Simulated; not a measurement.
# K4Os2Cl12, r2SCAN: a self-consistent calculation at fixed positions

Program: an electronic-structure code (development build), plane waves with its own PAW datasets. The cell is strained, with displaced atoms. It was generated, and needn't be a real material. It carries a charge of +2 e.

## Input

Lengths are in Å, energies in eV and positions fractional. Keys for the starting density, mixing and convergence are left out.

```yaml
crystal:
  lattice:
    - [-4.810964, 0.022462, 4.797603]
    - [4.800444, -0.002165, 4.787083]
    - [-0.024627, 9.666711, 0.020296]
  atoms:
    - { symbol: K, position: [0.006481, 0.496831, 0.230595] }
    - { symbol: K, position: [0.515882, 0.992704, 0.750087] }
    - { symbol: K, position: [0.001841, 0.488283, 0.764935] }
    - { symbol: K, position: [0.504114, 0.982814, 0.251785] }
    - { symbol: Os, position: [0.00414, 0.999093, 0.004329] }
    - { symbol: Os, position: [0.452715, 0.50661, 0.494264] }
    - { symbol: Cl, position: [0.245187, 0.728611, 0.512877] }
    - { symbol: Cl, position: [0.785007, 0.234587, 0.984413] }
    - { symbol: Cl, position: [0.982604, 0.981573, 0.249871] }
    - { symbol: Cl, position: [0.510391, 0.494617, 0.751408] }
    - { symbol: Cl, position: [0.25886, 0.75831, 0.988876] }
    - { symbol: Cl, position: [0.750578, 0.246008, 0.492234] }
    - { symbol: Cl, position: [0.006992, 0.018932, 0.75133] }
    - { symbol: Cl, position: [0.520547, 0.499889, 0.2664] }
    - { symbol: Cl, position: [0.238097, 0.255827, 0.986955] }
    - { symbol: Cl, position: [0.73784, 0.739349, 0.487676] }
    - { symbol: Cl, position: [0.263173, 0.269473, 0.51251] }
    - { symbol: Cl, position: [0.761652, 0.727605, 0.008523] }
kpoints:
  mp_grid: { grid: [3, 3, 2], shift: [0.0, 0.0, 0.0] }
magnetization:
  spin_polarized: false
scf:
  occupations: { method: fermi_dirac }
  lower_state_search: "off"
hamiltonian:
  pseudopotentials: { kind: paw }
  xc: r2scan
total_charge: 2
basis:
  ecutwfc: 500
```

## Result

- Free energy: -41998.0112 eV per cell, -2333.2228 eV per atom (its zero depends on the PAW datasets)
- Energy extrapolated to zero smearing: -41997.7199 eV per cell
- Valence electrons: 150
- k-points at the start of the run: 10
- Spin: not polarised

Electrons near each atom are the smooth valence density's integral over a sphere (radii in Å: K 1.40, Os 1.40, Cl 1.28). The spheres may overlap, only waves up to 11 Å⁻¹ are summed, and the values aren't ionic charges.

| Atom | Electrons |
|---|---|
| K 1 | 7.79 |
| K 2 | 7.79 |
| K 3 | 7.80 |
| K 4 | 7.78 |
| Os 5 | 14.67 |
| Os 6 | 15.11 |
| Cl 7 | 6.39 |
| Cl 8 | 6.29 |
| Cl 9 | 6.16 |
| Cl 10 | 6.12 |
| Cl 11 | 6.17 |
| Cl 12 | 6.12 |
| Cl 13 | 6.17 |
| Cl 14 | 6.23 |
| Cl 15 | 6.19 |
| Cl 16 | 6.15 |
| Cl 17 | 6.40 |
| Cl 18 | 6.16 |

Long-wave Fourier components of the smooth valence density, as the integral over the cell of the density times exp(-iG·r), in electrons:

| h k l | d, Å | Re | Im |
|---|---|---|---|
| 0 0 1 | 9.667 | 1.19 | 0.71 |
| 1 0 0 | 6.794 | 1.84 | -2.13 |
| 0 1 0 | 6.779 | -2.05 | 0.84 |
| 1 0 1 | 5.576 | 33.0 | 3.07 |
| 0 1 -1 | 5.552 | 23.2 | -0.52 |
| 0 1 1 | 5.549 | 30.2 | -0.32 |
| 1 0 -1 | 5.541 | 27.8 | 2.63 |
| 0 0 2 | 4.833 | 18.5 | 3.03 |
| 1 -1 0 | 4.806 | 18.2 | 7.94 |
| 1 1 0 | 4.792 | 18.0 | 1.39 |
| 1 -1 1 | 4.312 | -1.85 | -5.44 |
| 1 1 1 | 4.301 | -0.54 | -5.76 |
| 1 -1 -1 | 4.295 | 0.06 | -2.52 |
| 1 1 -1 | 4.286 | -2.75 | -6.30 |

This state isn't known to be the ground state.
